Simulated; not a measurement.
# RuTm, PBEsol with spin-orbit coupling: a self-consistent calculation at fixed positions

Program: an electronic-structure code (development build), plane waves with its own PAW datasets. The cell is a known structure type with other elements put in, then strained and with its atoms displaced. It was generated, and needn't be a real material.

## Input

Lengths are in Å, energies in eV and positions fractional. Keys for the starting density, mixing and convergence are left out.

```yaml
crystal:
  lattice:
    - [3.352948, 0.036052, -0.018413]
    - [0.036052, 3.39485, 0.027331]
    - [-0.018413, 0.027331, 3.431484]
  atoms:
    - { symbol: Ru, position: [0.541834, 0.54127, 0.472683], spin: 2, spin_axis: [-0.94999, -0.22166, 0.21996] }
    - { symbol: Tm, position: [0.975158, 0.061962, 0.00458], spin: 2, spin_axis: [-0.94999, -0.22166, 0.21996] }
kpoints:
  mp_grid: { grid: [5, 5, 5], shift: [0.0, 0.0, 0.0] }
magnetization:
  noncollinear: true
  spin_orbit: true
scf:
  occupations: { method: fermi_dirac, width: 0.0225 }
hamiltonian:
  pseudopotentials: { kind: paw_fr }
  xc: pbesol
basis:
  ecutwfc: 420
```

## Result

- Free energy: -18628.2620 eV per cell, -9314.1310 eV per atom (its zero depends on the PAW datasets)
- Energy extrapolated to zero smearing: -18628.2538 eV per cell
- Valence electrons: 39
- k-points at the start of the run: 125
- Spin: spinor wavefunctions
- Total spin moment of the cell: about (-1.5, -1.4, 0.0) μB

Electrons near each atom are the smooth valence density's integral over a sphere (radii in Å: Ru 1.40, Tm 1.40). The spheres may overlap, only waves up to 11 Å⁻¹ are summed, and the values aren't ionic charges. The spin moments are the program's own, under a smooth weight round each atom that overlaps its neighbours', so an atom can show some of a neighbour's spin and they needn't add up to the total.

| Atom | Electrons | Spin moment (x, y, z), μB |
|---|---|---|
| Ru 1 | 15.06 | -0.40, -0.38, 0.00 |
| Tm 2 | 21.05 | -0.97, -0.93, 0.00 |

Long-wave Fourier components of the smooth valence density, as its integral over the cell times exp(-iG·r), in electrons:

| h k l | d, Å | Re | Im |
|---|---|---|---|
| 0 0 1 | 3.431 | 6.22 | -2.35 |
| 0 1 0 | 3.394 | 5.16 | -3.63 |
| 1 0 0 | 3.352 | 6.22 | 5.39 |
| 0 1 1 | 2.433 | 20.1 | -6.19 |
| 1 0 -1 | 2.411 | 20.2 | -0.73 |
| 1 1 0 | 2.411 | 19.8 | -6.93 |
| 0 1 -1 | 2.394 | 19.4 | -7.88 |
| 1 0 1 | 2.385 | 20.8 | 1.02 |
| 1 -1 0 | 2.360 | 18.7 | 6.85 |
| 1 1 1 | 1.976 | 5.71 | -1.01 |
| 1 1 -1 | 1.969 | 6.80 | 1.27 |
| 1 -1 -1 | 1.962 | 4.02 | 7.10 |
| 1 -1 1 | 1.927 | 4.34 | 4.58 |
| 0 0 2 | 1.716 | 13.7 | 0.88 |

This state isn't known to be the ground state. An open f shell has many self-consistent states, and a run often ends in a higher one.
